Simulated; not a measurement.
# I2S4Cs2Pd, r2SCAN: a self-consistent calculation at fixed positions

Program: an electronic-structure code (development build), plane waves with its own PAW datasets. The cell is a known structure type with other elements put in, at an estimated volume. It was generated, and needn't be a real material.

## Input

Lengths are in Å, energies in eV and positions fractional. Keys for the starting density, mixing and convergence are left out.

```yaml
crystal:
  lattice:
    - [-3.993856, 3.993856, 4.407876]
    - [3.993856, -3.993856, 4.407876]
    - [3.993856, 3.993856, -4.407876]
  atoms:
    - { symbol: I, position: [0.34743, 0.34743, 0.0] }
    - { symbol: I, position: [0.65257, 0.65257, 0.0] }
    - { symbol: S, position: [0.1997, 0.1997, 0.3994] }
    - { symbol: S, position: [0.1997, 0.8003, 0.0] }
    - { symbol: S, position: [0.8003, 0.8003, 0.6006] }
    - { symbol: S, position: [0.8003, 0.1997, 0.0] }
    - { symbol: Cs, position: [0.75, 0.25, 0.5] }
    - { symbol: Cs, position: [0.25, 0.75, 0.5] }
    - { symbol: Pd, position: [0.0, 0.0, 0.0] }
kpoints:
  mp_grid: { grid: [3, 3, 3], shift: [0.5, 0.5, 0.5] }
magnetization:
  spin_polarized: false
scf:
  occupations: { method: fermi_dirac }
  lower_state_search: "off"
hamiltonian:
  pseudopotentials: { kind: paw }
  xc: r2scan
basis:
  ecutwfc: 500
```

## Result

- Free energy: -37039.0354 eV per cell, -4115.4484 eV per atom (its zero depends on the PAW datasets)
- Energy extrapolated to zero smearing: -37038.8290 eV per cell
- Valence electrons: 94
- k-points at the start of the run: 6
- Spin: not polarised

Electrons near each atom are the smooth valence density's integral over a sphere (radii in Å: I 1.40, S 1.32, Cs 1.40, Pd 1.40). The spheres may overlap, only waves up to 11 Å⁻¹ are summed, and the values aren't ionic charges.

| Atom | Electrons |
|---|---|
| I 1 | 15.02 |
| I 2 | 15.02 |
| S 3 | 5.18 |
| S 4 | 5.18 |
| S 5 | 5.18 |
| S 6 | 5.18 |
| Cs 7 | 6.69 |
| Cs 8 | 6.69 |
| Pd 9 | 17.71 |

Long-wave Fourier components of the smooth valence density, as its integral over the cell times exp(-iG·r), in electrons:

| h k l | d, Å | Re | Im |
|---|---|---|---|
| 0 1 0 | 5.919 | 5.23 | 0.00 |
| 0 1 -1 | 5.919 | 5.23 | 0.00 |
| 1 0 0 | 5.919 | 5.23 | 0.00 |
| 1 0 -1 | 5.919 | 5.23 | 0.00 |
| 0 0 1 | 5.648 | 33.5 | 0.00 |
| 1 -1 0 | 5.648 | 33.5 | 0.00 |
| 1 1 -1 | 4.408 | 11.6 | 0.00 |
| 1 -1 1 | 3.994 | 35.4 | 0.00 |
| 1 -1 -1 | 3.994 | 35.4 | 0.00 |
| 0 2 -1 | 3.475 | 14.1 | 0.00 |
| 1 1 0 | 3.475 | 14.1 | 0.00 |
| 1 1 -2 | 3.475 | 14.1 | 0.00 |
| 2 0 -1 | 3.475 | 14.1 | 0.00 |
| 0 1 1 | 3.311 | -3.15 | 0.00 |

This state isn't known to be the ground state.
